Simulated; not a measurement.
# Se4Au4, PBE: a self-consistent calculation at fixed positions

Program: an electronic-structure code (development build), plane waves with its own PAW datasets. The cell is a known structure type with other elements put in, at an estimated volume. It was generated, and needn't be a real material.

## Input

Lengths are in Å, energies in eV and positions fractional. Keys for the starting density, mixing and convergence are left out.

```yaml
crystal:
  lattice:
    - [4.181231, 0.0, 0.0]
    - [0.0, 4.181231, 0.0]
    - [0.0, 0.0, 11.821517]
  atoms:
    - { symbol: Se, position: [0.25, 0.25, 0.157] }
    - { symbol: Se, position: [0.25, 0.25, 0.657] }
    - { symbol: Se, position: [0.75, 0.75, 0.343] }
    - { symbol: Se, position: [0.75, 0.75, 0.843] }
    - { symbol: Au, position: [0.0, 0.0, 0.0] }
    - { symbol: Au, position: [0.5, 0.0, 0.5] }
    - { symbol: Au, position: [0.5, 0.5, 0.0] }
    - { symbol: Au, position: [0.0, 0.5, 0.5] }
kpoints:
  mp_grid: { grid: [4, 4, 2], shift: [0.0, 0.0, 0.5] }
magnetization:
  spin_polarized: false
scf:
  occupations: { method: fermi_dirac, width: 0.1455 }
  lower_state_search: "off"
hamiltonian:
  pseudopotentials: { kind: paw }
  xc: pbe
basis:
  ecutwfc: 420
```

## Result

- Free energy: -74471.7024 eV per cell, -9308.9628 eV per atom (its zero depends on the PAW datasets)
- Energy extrapolated to zero smearing: -74471.4043 eV per cell
- Valence electrons: 140
- k-points at the start of the run: 6
- Spin: not polarised

Electrons near each atom are the smooth valence density's integral over a sphere (radii in Å: Se 1.40, Au 1.40). The spheres may overlap, only waves up to 11 Å⁻¹ are summed, and the values aren't ionic charges.

| Atom | Electrons |
|---|---|
| Se 1 | 15.09 |
| Se 2 | 15.09 |
| Se 3 | 15.09 |
| Se 4 | 15.09 |
| Au 5 | 17.93 |
| Au 6 | 17.93 |
| Au 7 | 17.93 |
| Au 8 | 17.93 |

Long-wave Fourier components of the smooth valence density, as the integral over the cell of the density times exp(-iG·r), in electrons:

| h k l | d, Å | Re | Im |
|---|---|---|---|
| 0 0 2 | 5.911 | 43.9 | 0.00 |
| 0 1 2 | 3.413 | -42.9 | 0.00 |
| 0 1 -2 | 3.413 | 42.9 | 0.00 |
| 1 0 2 | 3.413 | -42.9 | 0.00 |
| 1 0 -2 | 3.413 | 42.9 | 0.00 |
| 1 1 0 | 2.957 | -42.8 | 0.00 |
| 1 -1 0 | 2.957 | 42.8 | 0.00 |
| 0 0 4 | 2.955 | 16.2 | 0.00 |
| 1 1 1 | 2.868 | 44.8 | 0.00 |
| 1 1 -1 | 2.868 | 44.8 | 0.00 |
| 1 -1 1 | 2.868 | 44.8 | 0.00 |
| 1 -1 -1 | 2.868 | 44.8 | 0.00 |
| 1 1 2 | 2.644 | 15.5 | 0.00 |
| 1 1 -2 | 2.644 | 15.5 | 0.00 |

This state isn't known to be the ground state.
